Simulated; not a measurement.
# Os2O8H4Zr2, PBE: a self-consistent calculation at fixed positions

Program: an electronic-structure code (development build), plane waves with its own PAW datasets. The cell is a stack of two films. It was generated, and needn't be a real material.

## Input

Lengths are in Å, energies in eV and positions fractional. Keys for the starting density, mixing and convergence are left out.

```yaml
crystal:
  lattice:
    - [3.249522, 0.012451, -0.031835]
    - [1.613978, -2.862182, 0.012509]
    - [-0.144422, -0.148911, 14.608206]
  atoms:
    - { symbol: Os, position: [0.391199, 0.991369, 0.234309] }
    - { symbol: Os, position: [0.408597, 0.992723, 0.498056] }
    - { symbol: O, position: [0.752531, 0.313041, 0.177478] }
    - { symbol: O, position: [0.735612, 0.317718, 0.440607] }
    - { symbol: O, position: [0.085738, 0.641725, 0.027569] }
    - { symbol: O, position: [0.087619, 0.638024, 0.294816] }
    - { symbol: H, position: [0.763516, 0.349309, 0.125951] }
    - { symbol: H, position: [0.761389, 0.3335, 0.389882] }
    - { symbol: H, position: [0.052528, 0.623048, 0.083994] }
    - { symbol: H, position: [0.050056, 0.611921, 0.345542] }
    - { symbol: Zr, position: [0.802246, 0.52014, 0.644296] }
    - { symbol: Zr, position: [0.099324, 0.869216, 0.86794] }
    - { symbol: O, position: [0.112569, 0.864993, 0.699873] }
    - { symbol: O, position: [0.433637, 0.199518, 0.920874] }
    - { symbol: O, position: [0.440212, 0.197677, 0.587265] }
    - { symbol: O, position: [0.780227, 0.536844, 0.812647] }
kpoints:
  mp_grid: { grid: [6, 6, 2], shift: [0.5, 0.0, 0.0] }
magnetization:
  spin_polarized: false
scf:
  occupations: { method: fermi_dirac }
  lower_state_search: "off"
hamiltonian:
  pseudopotentials: { kind: paw }
  xc: pbe
basis:
  ecutwfc: 420
```

## Result

- Free energy: -35722.9997 eV per cell, -2232.6875 eV per atom (its zero depends on the PAW datasets)
- Energy extrapolated to zero smearing: -35722.8666 eV per cell
- Valence electrons: 108
- k-points at the start of the run: 36
- Spin: not polarised

Electrons near each atom are the smooth valence density's integral over a sphere (radii in Å: Os 1.40, O 0.95, H 0.66, Zr 1.40). The spheres may overlap, only waves up to 11 Å⁻¹ are summed, and the values aren't ionic charges.

| Atom | Electrons |
|---|---|
| Os 1 | 15.24 |
| Os 2 | 16.75 |
| O 3 | 6.16 |
| O 4 | 6.21 |
| O 5 | 5.84 |
| O 6 | 6.16 |
| H 7 | 1.76 |
| H 8 | 1.84 |
| H 9 | 1.48 |
| H 10 | 1.79 |
| Zr 11 | 10.99 |
| Zr 12 | 10.72 |
| O 13 | 5.87 |
| O 14 | 5.81 |
| O 15 | 6.58 |
| O 16 | 5.89 |

Long-wave Fourier components of the smooth valence density, as its integral over the cell times exp(-iG·r), in electrons:

| h k l | d, Å | Re | Im |
|---|---|---|---|
| 0 0 1 | 14.604 | -11.1 | 2.23 |
| 0 0 2 | 7.302 | -4.43 | -1.31 |
| 0 0 3 | 4.868 | -13.2 | 21.1 |
| 0 0 4 | 3.651 | 7.00 | 7.95 |
| 0 0 5 | 2.921 | -3.76 | -20.7 |
| 0 1 0 | 2.868 | 6.66 | 0.49 |
| 1 0 0 | 2.836 | -3.37 | -5.09 |
| 0 1 1 | 2.825 | -9.74 | 1.53 |
| 1 1 0 | 2.818 | -6.60 | -5.99 |
| 0 1 -1 | 2.804 | -0.88 | 9.41 |
| 1 0 -1 | 2.798 | 14.1 | -9.27 |
| 1 1 -1 | 2.771 | 6.34 | 6.47 |
| 1 0 1 | 2.770 | 7.06 | 3.80 |
| 1 1 1 | 2.763 | 6.62 | 13.5 |

This state isn't known to be the ground state.
